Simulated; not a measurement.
# MoP6ReSr2, PBE: a self-consistent calculation at fixed positions

Program: an electronic-structure code (development build), plane waves with its own PAW datasets. The cell is a known structure type with other elements put in, at an estimated volume. It was generated, and needn't be a real material.

## Input

Lengths are in Å, energies in eV and positions fractional. Keys for the starting density, mixing and convergence are left out.

```yaml
crystal:
  lattice:
    - [0.0, 4.588702, 4.588702]
    - [4.588702, 0.0, 4.588702]
    - [4.588702, 4.588702, 0.0]
  atoms:
    - { symbol: Mo, position: [0.0, 0.0, 0.0] }
    - { symbol: P, position: [0.75, 0.25, 0.25] }
    - { symbol: P, position: [0.25, 0.75, 0.25] }
    - { symbol: P, position: [0.25, 0.75, 0.75] }
    - { symbol: P, position: [0.75, 0.25, 0.75] }
    - { symbol: P, position: [0.25, 0.25, 0.75] }
    - { symbol: P, position: [0.75, 0.75, 0.25] }
    - { symbol: Re, position: [0.5, 0.5, 0.5] }
    - { symbol: Sr, position: [0.25, 0.25, 0.25] }
    - { symbol: Sr, position: [0.75, 0.75, 0.75] }
kpoints:
  mp_grid: { grid: [4, 4, 4], shift: [0.0, 0.0, 0.0] }
magnetization:
  spin_polarized: false
scf:
  occupations: { method: gaussian, width: 0.0877 }
  lower_state_search: "off"
hamiltonian:
  pseudopotentials: { kind: paw }
  xc: pbe
basis:
  ecutwfc: 420
```

## Result

- Free energy: -27448.0026 eV per cell, -2744.8003 eV per atom (its zero depends on the PAW datasets)
- Energy extrapolated to zero smearing: -27447.9823 eV per cell
- Valence electrons: 79
- k-points at the start of the run: 8
- Spin: not polarised

Electrons near each atom are the smooth valence density's integral over a sphere (radii in Å: Mo 1.40, P 1.39, Re 1.40, Sr 1.40). The spheres may overlap, only waves up to 11 Å⁻¹ are summed, and the values aren't ionic charges.

| Atom | Electrons |
|---|---|
| Mo 1 | 13.36 |
| P 2 | 4.81 |
| P 3 | 4.81 |
| P 4 | 4.81 |
| P 5 | 4.81 |
| P 6 | 4.81 |
| P 7 | 4.81 |
| Re 8 | 14.29 |
| Sr 9 | 8.04 |
| Sr 10 | 8.04 |

Long-wave Fourier components of the smooth valence density, as its integral over the cell times exp(-iG·r), in electrons:

| h k l | d, Å | Re | Im |
|---|---|---|---|
| 0 0 1 | 5.299 | -0.79 | 0.00 |
| 0 1 0 | 5.299 | -0.79 | 0.00 |
| 1 0 0 | 5.299 | -0.79 | 0.00 |
| 1 1 1 | 5.299 | -0.79 | 0.00 |
| 0 1 1 | 4.589 | 15.0 | 0.00 |
| 1 0 1 | 4.589 | 15.0 | 0.00 |
| 1 1 0 | 4.589 | 15.0 | 0.00 |
| 0 1 -1 | 3.245 | 23.0 | 0.00 |
| 1 0 -1 | 3.245 | 23.0 | 0.00 |
| 1 1 2 | 3.245 | 23.0 | 0.00 |
| 1 2 1 | 3.245 | 23.0 | 0.00 |
| 1 -1 0 | 3.245 | 23.0 | 0.00 |
| 2 1 1 | 3.245 | 23.0 | 0.00 |
| 0 1 2 | 2.767 | -0.47 | 0.00 |

This state isn't known to be the ground state.
